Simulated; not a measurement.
# Cu6S4K2, r2SCAN: a self-consistent calculation at fixed positions

Program: an electronic-structure code (development build), plane waves with its own PAW datasets. The cell matches entry 7221193 of the Crystallography Open Database, at 0.980 times its volume per atom.

## Input

Lengths are in Å, energies in eV and positions fractional. Keys for the starting density, mixing and convergence are left out.

```yaml
crystal:
  lattice:
    - [7.33672116, 1.95970363, 0.0]
    - [7.33672116, -1.95970363, 0.0]
    - [3.24057307, 0.0, -7.45282342]
  atoms:
    - { symbol: Cu, position: [0.0606, 0.0606, 0.5979] }
    - { symbol: Cu, position: [0.9394, 0.9394, 0.4021] }
    - { symbol: S, position: [0.1953, 0.1953, 0.3153] }
    - { symbol: S, position: [0.8047, 0.8047, 0.6847] }
    - { symbol: Cu, position: [0.6884, 0.6884, 0.5735] }
    - { symbol: Cu, position: [0.3116, 0.3116, 0.4265] }
    - { symbol: K, position: [0.1346, 0.1346, 0.9567] }
    - { symbol: K, position: [0.8654, 0.8654, 0.0433] }
    - { symbol: Cu, position: [0.5964, 0.5964, 0.3564] }
    - { symbol: Cu, position: [0.4036, 0.4036, 0.6436] }
    - { symbol: S, position: [0.5204, 0.5204, 0.7605] }
    - { symbol: S, position: [0.4796, 0.4796, 0.2395] }
kpoints:
  mp_grid: { grid: [5, 5, 3], shift: [0.0, 0.0, 0.0] }
magnetization:
  spin_polarized: false
scf:
  occupations: { method: fermi_dirac }
  lower_state_search: "off"
hamiltonian:
  pseudopotentials: { kind: paw }
  xc: r2scan
basis:
  ecutwfc: 500
```

## Result

- Free energy: -46502.4757 eV per cell, -3875.2063 eV per atom (its zero depends on the PAW datasets)
- Energy extrapolated to zero smearing: -46502.4747 eV per cell
- Valence electrons: 156
- k-points at the start of the run: 24
- Spin: not polarised

Electrons near each atom are the smooth valence density's integral over a sphere (radii in Å: Cu 1.40, S 1.32, K 1.40). The spheres may overlap, only waves up to 11 Å⁻¹ are summed, and the values aren't ionic charges.

| Atom | Electrons |
|---|---|
| Cu 1 | 18.78 |
| Cu 2 | 18.78 |
| S 3 | 5.46 |
| S 4 | 5.46 |
| Cu 5 | 18.72 |
| Cu 6 | 18.72 |
| K 7 | 7.87 |
| K 8 | 7.87 |
| Cu 9 | 18.70 |
| Cu 10 | 18.70 |
| S 11 | 5.51 |
| S 12 | 5.51 |

Long-wave Fourier components of the smooth valence density, as its integral over the cell times exp(-iG·r), in electrons:

| h k l | d, Å | Re | Im |
|---|---|---|---|
| 0 0 1 | 7.453 | -72.5 | 0.00 |
| 1 1 0 | 6.728 | 13.1 | 0.00 |
| 1 1 1 | 6.430 | -4.10 | 0.00 |
| 1 1 -1 | 4.226 | -3.95 | 0.00 |
| 1 1 2 | 4.006 | -12.7 | 0.00 |
| 0 1 0 | 3.763 | -5.43 | 0.00 |
| 1 0 0 | 3.763 | -5.43 | 0.00 |
| 0 0 2 | 3.726 | 20.4 | 0.00 |
| 2 2 1 | 3.662 | -1.56 | 0.00 |
| 0 1 1 | 3.521 | 12.1 | 0.00 |
| 1 0 1 | 3.521 | 12.1 | 0.00 |
| 2 2 0 | 3.364 | -24.8 | 0.00 |
| 0 1 -1 | 3.218 | 4.53 | 0.00 |
| 1 0 -1 | 3.218 | 4.53 | 0.00 |

This state isn't known to be the ground state.
